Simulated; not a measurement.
# N, a composed functional: a self-consistent calculation at fixed positions

Program: an electronic-structure code (development build), plane waves with its own PAW datasets. The system is an isolated atom, molecule or cluster in a periodic box.

## Input

Lengths are in Å, energies in eV and positions fractional. Keys for the starting density, mixing and convergence are left out.

```yaml
crystal:
  lattice:
    - [11.012029, 0.0, 0.0]
    - [0.0, 10.947745, 0.0]
    - [0.0, 0.0, 8.969085]
  atoms:
    - { symbol: "N", position: [0.733122, 0.770808, 0.23062] }
kpoints:
  mp_grid: { grid: [1, 1, 1], shift: [0.0, 0.0, 0.0] }
magnetization:
  spin_polarized: false
scf:
  occupations: { method: fermi_dirac }
  lower_state_search: "off"
hamiltonian:
  pseudopotentials: { kind: paw }
  xc: { exchange: r2scan, correlation: pbe }
basis:
  ecutwfc: 500
```

## Result

- Free energy: -375.8481 eV per cell, -375.8481 eV per atom (its zero depends on the PAW datasets)
- Energy extrapolated to zero smearing: -375.6401 eV per cell
- Valence electrons: 5
- k-points at the start of the run: 1
- Spin: not polarised

Electrons near each atom are the smooth valence density's integral over a sphere (radii in Å: N 1.02). The spheres may overlap, only waves up to 11 Å⁻¹ are summed, and the values aren't ionic charges.

| Atom | Electrons |
|---|---|
| N 1 | 4.00 |

Long-wave Fourier components of the smooth valence density, as its integral over the cell times exp(-iG·r), in electrons:

| h k l | d, Å | Re | Im |
|---|---|---|---|
| 1 0 0 | 11.012 | -0.51 | 4.79 |
| 0 1 0 | 10.948 | 0.63 | 4.77 |
| 0 0 1 | 8.969 | 0.57 | -4.69 |
| 1 1 0 | 7.764 | -4.63 | 0.11 |
| 1 -1 0 | 7.764 | 4.50 | 1.09 |
| 1 0 1 | 6.954 | 4.43 | 1.03 |
| 1 0 -1 | 6.954 | -4.55 | 0.07 |
| 0 1 1 | 6.938 | 4.55 | -0.04 |
| 0 1 -1 | 6.938 | -4.40 | 1.14 |
| 1 1 1 | 5.870 | -0.42 | 4.36 |
| 1 1 -1 | 5.870 | -0.64 | -4.34 |
| 1 -1 1 | 5.870 | 1.54 | -4.10 |
| 1 -1 -1 | 5.870 | -0.50 | 4.35 |
| 2 0 0 | 5.506 | -4.21 | -0.91 |

This state isn't known to be the ground state.
